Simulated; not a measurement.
# In2Sm2, r2SCAN +U: a self-consistent calculation at fixed positions

Program: an electronic-structure code (development build), plane waves with its own PAW datasets. The cell is a known structure type with other elements put in, at an estimated volume. It was generated, and needn't be a real material.

## Input

Lengths are in Å, energies in eV and positions fractional. Keys for the starting density, mixing and convergence are left out.

```yaml
crystal:
  lattice:
    - [3.96368838, 0.0, 3.96368838]
    - [0.0, 3.96368838, 0.0]
    - [3.96368838, 0.0, -3.96368838]
  atoms:
    - { symbol: In, position: [0.0, 0.0, 0.0] }
    - { symbol: In, position: [0.5, 0.0, 0.5] }
    - { symbol: Sm, position: [0.0, 0.5, 0.5], spin: 5.0 }
    - { symbol: Sm, position: [0.5, 0.5, 0.0], spin: -5.0 }
kpoints:
  mp_grid: { grid: [3, 5, 3], shift: [0.5, 0.0, 0.5] }
magnetization:
  spin_polarized: true
scf:
  occupations: { method: fermi_dirac }
hamiltonian:
  pseudopotentials: { kind: paw }
  xc: r2scan
  hubbard:
    projectors: all-electron-ortho-atomic
    sites: [{ species: Sm, l: f, u_eff: 4.96 }]
basis:
  ecutwfc: 500
```

## Result

- Free energy: -27741.5919 eV per cell, -6935.3980 eV per atom (its zero depends on the PAW datasets)
- Energy extrapolated to zero smearing: -27741.5459 eV per cell
- Valence electrons: 58
- k-points at the start of the run: 23 (the crystal's symmetry wasn't imposed)
- Spin: collinear
- Total spin moment of the cell: about 0.0 μB

Electrons near each atom are the smooth valence density's integral over a sphere (radii in Å: In 1.40, Sm 1.40). The spheres may overlap, only waves up to 11 Å⁻¹ are summed, and the values aren't ionic charges. The spin moments are the program's own, from other spheres that don't overlap.

| Atom | Electrons | Spin moment, μB |
|---|---|---|
| In 1 | 11.46 | 0.00 |
| In 2 | 11.46 | 0.00 |
| Sm 3 | 13.80 | 5.99 |
| Sm 4 | 13.80 | -5.99 |

Long-wave Fourier components of the smooth valence density, as its integral over the cell times exp(-iG·r), in electrons:

| h k l | d, Å | Re | Im |
|---|---|---|---|
| 0 1 0 | 3.964 | -3.21 | 0.00 |
| 1 0 1 | 3.964 | -3.20 | 0.00 |
| 1 0 -1 | 3.964 | -3.20 | 0.00 |
| 0 0 2 | 2.803 | 30.7 | 0.00 |
| 1 1 1 | 2.803 | 30.7 | 0.00 |
| 1 1 -1 | 2.803 | 30.7 | 0.00 |
| 1 -1 1 | 2.803 | 30.7 | 0.00 |
| 1 -1 -1 | 2.803 | 30.7 | 0.00 |
| 2 0 0 | 2.803 | 30.7 | 0.00 |
| 0 1 2 | 2.288 | -2.05 | 0.00 |
| 0 1 -2 | 2.288 | -2.05 | 0.00 |
| 2 1 0 | 2.288 | -2.01 | 0.00 |
| 2 -1 0 | 2.288 | -2.00 | 0.00 |
| 0 2 0 | 1.982 | 19.8 | 0.00 |

This state isn't known to be the ground state. An open f shell has many self-consistent states, and a run often ends in a higher one.
